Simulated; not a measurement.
# Tb2Hg2, PBE: a self-consistent calculation at fixed positions

Program: an electronic-structure code (development build), plane waves with its own PAW datasets. The cell is strained, with displaced atoms. It was generated, and needn't be a real material.

## Input

Lengths are in Å, energies in eV and positions fractional. Keys for the starting density, mixing and convergence are left out.

```yaml
crystal:
  lattice:
    - [6.715939, 0.18269, 0.09131]
    - [0.091345, 3.820713, 0.026613]
    - [0.045655, 0.026613, 3.669499]
  atoms:
    - { symbol: Tb, position: [0.289099, 0.512972, 0.482796] }
    - { symbol: Tb, position: [0.774407, 0.51232, 0.56774] }
    - { symbol: Hg, position: [0.96474, 0.966574, 0.12246] }
    - { symbol: Hg, position: [0.497635, 0.096365, 0.972096] }
kpoints:
  mp_grid: { grid: [3, 5, 5], shift: [0.0, 0.0, 0.0] }
magnetization:
  spin_polarized: false
scf:
  occupations: { method: tetrahedron }
  lower_state_search: "off"
hamiltonian:
  pseudopotentials: { kind: paw }
  xc: pbe
basis:
  ecutwfc: 420
```

## Result

- Free energy: -47504.2814 eV per cell, -11876.0704 eV per atom (its zero depends on the PAW datasets)
- Valence electrons: 78
- k-points at the start of the run: 38
- Spin: not polarised

Electrons near each atom are the smooth valence density's integral over a sphere (radii in Å: Tb 1.40, Hg 1.40). The spheres may overlap, only waves up to 11 Å⁻¹ are summed, and the values aren't ionic charges.

| Atom | Electrons |
|---|---|
| Tb 1 | 17.00 |
| Tb 2 | 17.05 |
| Hg 3 | 18.80 |
| Hg 4 | 18.84 |

Long-wave Fourier components of the smooth valence density, as its integral over the cell times exp(-iG·r), in electrons:

| h k l | d, Å | Re | Im |
|---|---|---|---|
| 1 0 0 | 6.708 | -1.97 | 4.01 |
| 0 1 0 | 3.817 | -0.60 | -3.19 |
| 0 0 1 | 3.668 | -0.81 | -3.47 |
| 1 1 0 | 3.392 | 2.25 | 13.1 |
| 2 0 0 | 3.354 | 2.83 | 16.1 |
| 1 0 1 | 3.254 | -6.78 | -7.64 |
| 1 -1 0 | 3.247 | 3.60 | -7.78 |
| 1 0 -1 | 3.184 | 1.72 | 12.8 |
| 0 1 1 | 2.662 | 39.4 | -15.4 |
| 0 1 -1 | 2.627 | 33.9 | 2.97 |
| 2 1 0 | 2.585 | 35.8 | -8.75 |
| 1 1 1 | 2.522 | 4.26 | -1.11 |
| 2 0 1 | 2.507 | 36.8 | -11.7 |
| 1 1 -1 | 2.461 | -9.76 | 17.3 |

This state isn't known to be the ground state.
